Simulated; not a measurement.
# I2C2H8, r2SCAN: a self-consistent calculation at fixed positions

Program: an electronic-structure code (development build), plane waves with its own PAW datasets. The cell is a known structure type with other elements put in, at an estimated volume. It was generated, and needn't be a real material.

## Input

Lengths are in Å, energies in eV and positions fractional. Keys for the starting density, mixing and convergence are left out.

```yaml
crystal:
  lattice:
    - [5.541238, 0.0, 0.0]
    - [0.0, 5.541238, 0.0]
    - [0.0, 0.0, 3.878867]
  atoms:
    - { symbol: I, position: [0.0, 0.5, 0.524] }
    - { symbol: I, position: [0.5, 0.0, 0.476] }
    - { symbol: C, position: [0.0, 0.0, 0.0] }
    - { symbol: C, position: [0.5, 0.5, 0.0] }
    - { symbol: H, position: [0.0, 0.149, 0.149] }
    - { symbol: H, position: [0.351, 0.5, 0.149] }
    - { symbol: H, position: [0.0, 0.851, 0.149] }
    - { symbol: H, position: [0.649, 0.5, 0.149] }
    - { symbol: H, position: [0.5, 0.351, 0.851] }
    - { symbol: H, position: [0.851, 0.0, 0.851] }
    - { symbol: H, position: [0.5, 0.649, 0.851] }
    - { symbol: H, position: [0.149, 0.0, 0.851] }
kpoints:
  mp_grid: { grid: [3, 3, 5], shift: [0.0, 0.0, 0.0] }
magnetization:
  spin_polarized: false
scf:
  occupations: { method: tetrahedron }
  lower_state_search: "off"
hamiltonian:
  pseudopotentials: { kind: paw }
  xc: r2scan
basis:
  ecutwfc: 500
```

## Result

- Free energy: -15684.5760 eV per cell, -1307.0480 eV per atom (its zero depends on the PAW datasets)
- Valence electrons: 50
- k-points at the start of the run: 9
- Spin: not polarised

Electrons near each atom are the smooth valence density's integral over a sphere (radii in Å: I 1.40, C 1.06, H 0.66). The spheres may overlap, only waves up to 11 Å⁻¹ are summed, and the values aren't ionic charges.

| Atom | Electrons |
|---|---|
| I 1 | 14.97 |
| I 2 | 14.97 |
| C 3 | 5.01 |
| C 4 | 5.01 |
| H 5 | 1.00 |
| H 6 | 1.00 |
| H 7 | 1.00 |
| H 8 | 1.00 |
| H 9 | 1.00 |
| H 10 | 1.00 |
| H 11 | 1.00 |
| H 12 | 1.00 |

Long-wave Fourier components of the smooth valence density, as its integral over the cell times exp(-iG·r), in electrons:

| h k l | d, Å | Re | Im |
|---|---|---|---|
| 1 1 0 | 3.918 | -14.6 | 0.00 |
| 1 -1 0 | 3.918 | -14.6 | 0.00 |
| 0 0 1 | 3.879 | -14.3 | 0.00 |
| 0 1 1 | 3.178 | 0.00 | -2.32 |
| 0 1 -1 | 3.178 | 0.00 | 2.32 |
| 1 0 1 | 3.178 | 0.00 | 2.32 |
| 1 0 -1 | 3.178 | 0.00 | -2.32 |
| 0 2 0 | 2.771 | 25.1 | 0.00 |
| 2 0 0 | 2.771 | 25.1 | 0.00 |
| 1 1 1 | 2.757 | 24.8 | 0.00 |
| 1 1 -1 | 2.757 | 24.8 | 0.00 |
| 1 -1 1 | 2.757 | 24.8 | 0.00 |
| 1 -1 -1 | 2.757 | 24.8 | 0.00 |
| 0 2 1 | 2.255 | -10.6 | 0.00 |

This state isn't known to be the ground state.
